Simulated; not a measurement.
# K2H8B, a composed functional: a self-consistent calculation at fixed positions

Program: an electronic-structure code (development build), plane waves with its own PAW datasets. The cell is a crystal's, with a point defect. It was generated, and needn't be a real material.

## Input

Lengths are in Å, energies in eV and positions fractional. Keys for the starting density, mixing and convergence are left out.

```yaml
crystal:
  lattice:
    - [4.732717, 0.016525, 0.104448]
    - [0.016525, 4.8173, 0.060859]
    - [0.146532, 0.085381, 6.571765]
  atoms:
    - { symbol: K, position: [0.765803, 0.275718, 0.268708] }
    - { symbol: K, position: [0.261169, 0.765489, 0.775188] }
    - { symbol: H, position: [0.26018, 0.525023, 0.141665] }
    - { symbol: H, position: [0.94788, 0.225725, 0.663175] }
    - { symbol: H, position: [0.230299, 0.942063, 0.146748] }
    - { symbol: H, position: [0.558816, 0.256946, 0.632123] }
    - { symbol: H, position: [0.699836, 0.438631, 0.845607] }
    - { symbol: H, position: [0.463349, 0.746222, 0.364245] }
    - { symbol: H, position: [0.751152, 0.040046, 0.864325] }
    - { symbol: H, position: [0.019978, 0.75481, 0.341329] }
    - { symbol: B, position: [0.245873, 0.737757, 0.244262] }
kpoints:
  mp_grid: { grid: [4, 4, 3], shift: [0.5, 0.5, 0.5] }
magnetization:
  spin_polarized: false
scf:
  occupations: { method: fermi_dirac }
  lower_state_search: "off"
hamiltonian:
  pseudopotentials: { kind: paw }
  xc: { exchange: { b88: 0.21, rpbe: 0.79 }, correlation: lda }
total_charge: -1
basis:
  ecutwfc: 420
```

## Result

- Free energy: -3414.6503 eV per cell, -310.4228 eV per atom (its zero depends on the PAW datasets)
- Energy extrapolated to zero smearing: -3414.6130 eV per cell
- Valence electrons: 30
- k-points at the start of the run: 24
- Spin: not polarised

Electrons near each atom are the smooth valence density's integral over a sphere (radii in Å: K 1.40, H 0.66, B 1.15). The spheres may overlap, only waves up to 11 Å⁻¹ are summed, and the values aren't ionic charges.

| Atom | Electrons |
|---|---|
| K 1 | 7.86 |
| K 2 | 7.87 |
| H 3 | 0.81 |
| H 4 | 0.56 |
| H 5 | 0.86 |
| H 6 | 0.58 |
| H 7 | 0.57 |
| H 8 | 0.75 |
| H 9 | 0.57 |
| H 10 | 0.82 |
| B 11 | 3.56 |

Long-wave Fourier components of the smooth valence density, as its integral over the cell times exp(-iG·r), in electrons:

| h k l | d, Å | Re | Im |
|---|---|---|---|
| 0 0 1 | 6.565 | 0.47 | -2.39 |
| 0 1 0 | 4.816 | -0.51 | 2.16 |
| 1 0 0 | 4.729 | 0.01 | -1.89 |
| 0 1 1 | 3.931 | -6.39 | 3.67 |
| 1 0 1 | 3.920 | 6.76 | -3.10 |
| 0 1 -1 | 3.837 | 6.77 | 0.06 |
| 1 0 -1 | 3.759 | -6.71 | -0.40 |
| 1 1 0 | 3.385 | 14.9 | -1.90 |
| 1 -1 0 | 3.364 | -13.8 | -0.44 |
| 0 0 2 | 3.283 | -13.6 | 2.86 |
| 1 1 1 | 3.071 | 0.21 | -0.87 |
| 1 -1 1 | 3.011 | -0.41 | 1.77 |
| 1 -1 -1 | 2.977 | 0.03 | -1.44 |
| 1 1 -1 | 2.950 | 0.64 | 1.14 |

This state isn't known to be the ground state.
